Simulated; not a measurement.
# Lu2H2Al, r2SCAN: a self-consistent calculation at fixed positions

Program: an electronic-structure code (development build), plane waves with its own PAW datasets. The cell is a known structure type with other elements put in, at an estimated volume. It was generated, and needn't be a real material.

## Input

Lengths are in Å, energies in eV and positions fractional. Keys for the starting density, mixing and convergence are left out.

```yaml
crystal:
  lattice:
    - [0.0, 0.0, 3.71494]
    - [3.90714, -2.628591, 1.85747]
    - [3.90714, 2.628591, -1.85747]
  atoms:
    - { symbol: Lu, position: [0.5, 0.71113, 0.71113] }
    - { symbol: Lu, position: [0.5, 0.28887, 0.28887] }
    - { symbol: H, position: [0.7893, 0.7107, 0.2893] }
    - { symbol: H, position: [0.2107, 0.2893, 0.7107] }
    - { symbol: Al, position: [0.0, 0.0, 0.0] }
kpoints:
  mp_grid: { grid: [6, 4, 4], shift: [0.5, 0.0, 0.0] }
magnetization:
  spin_polarized: false
scf:
  occupations: { method: fermi_dirac }
  lower_state_search: "off"
hamiltonian:
  pseudopotentials: { kind: paw }
  xc: r2scan
basis:
  ecutwfc: 500
```

## Result

- Free energy: -30059.2670 eV per cell, -6011.8534 eV per atom (its zero depends on the PAW datasets)
- Energy extrapolated to zero smearing: -30059.2232 eV per cell
- Valence electrons: 55
- k-points at the start of the run: 30
- Spin: not polarised

Electrons near each atom are the smooth valence density's integral over a sphere (radii in Å: Lu 1.40, H 0.66, Al 1.40). The spheres may overlap, only waves up to 11 Å⁻¹ are summed, and the values aren't ionic charges.

| Atom | Electrons |
|---|---|
| Lu 1 | 22.93 |
| Lu 2 | 22.93 |
| H 3 | 0.55 |
| H 4 | 0.55 |
| Al 5 | 2.16 |

Long-wave Fourier components of the smooth valence density, as its integral over the cell times exp(-iG·r), in electrons:

| h k l | d, Å | Re | Im |
|---|---|---|---|
| 0 0 1 | 4.362 | -8.82 | 0.00 |
| 0 1 0 | 4.362 | -8.82 | 0.00 |
| 0 1 1 | 3.907 | -32.0 | 0.00 |
| 1 0 -1 | 3.355 | 8.27 | 0.00 |
| 1 1 0 | 3.355 | 8.27 | 0.00 |
| 1 0 0 | 3.034 | -33.6 | 0.00 |
| 1 1 -1 | 3.034 | -33.6 | 0.00 |
| 0 1 -1 | 2.629 | 30.7 | 0.00 |
| 1 1 1 | 2.396 | 26.3 | 0.00 |
| 1 -1 -1 | 2.396 | 26.3 | 0.00 |
| 1 0 -2 | 2.396 | 26.3 | 0.00 |
| 1 2 0 | 2.396 | 26.3 | 0.00 |
| 0 1 2 | 2.334 | 18.9 | 0.00 |
| 0 2 1 | 2.334 | 18.9 | 0.00 |

This state isn't known to be the ground state.
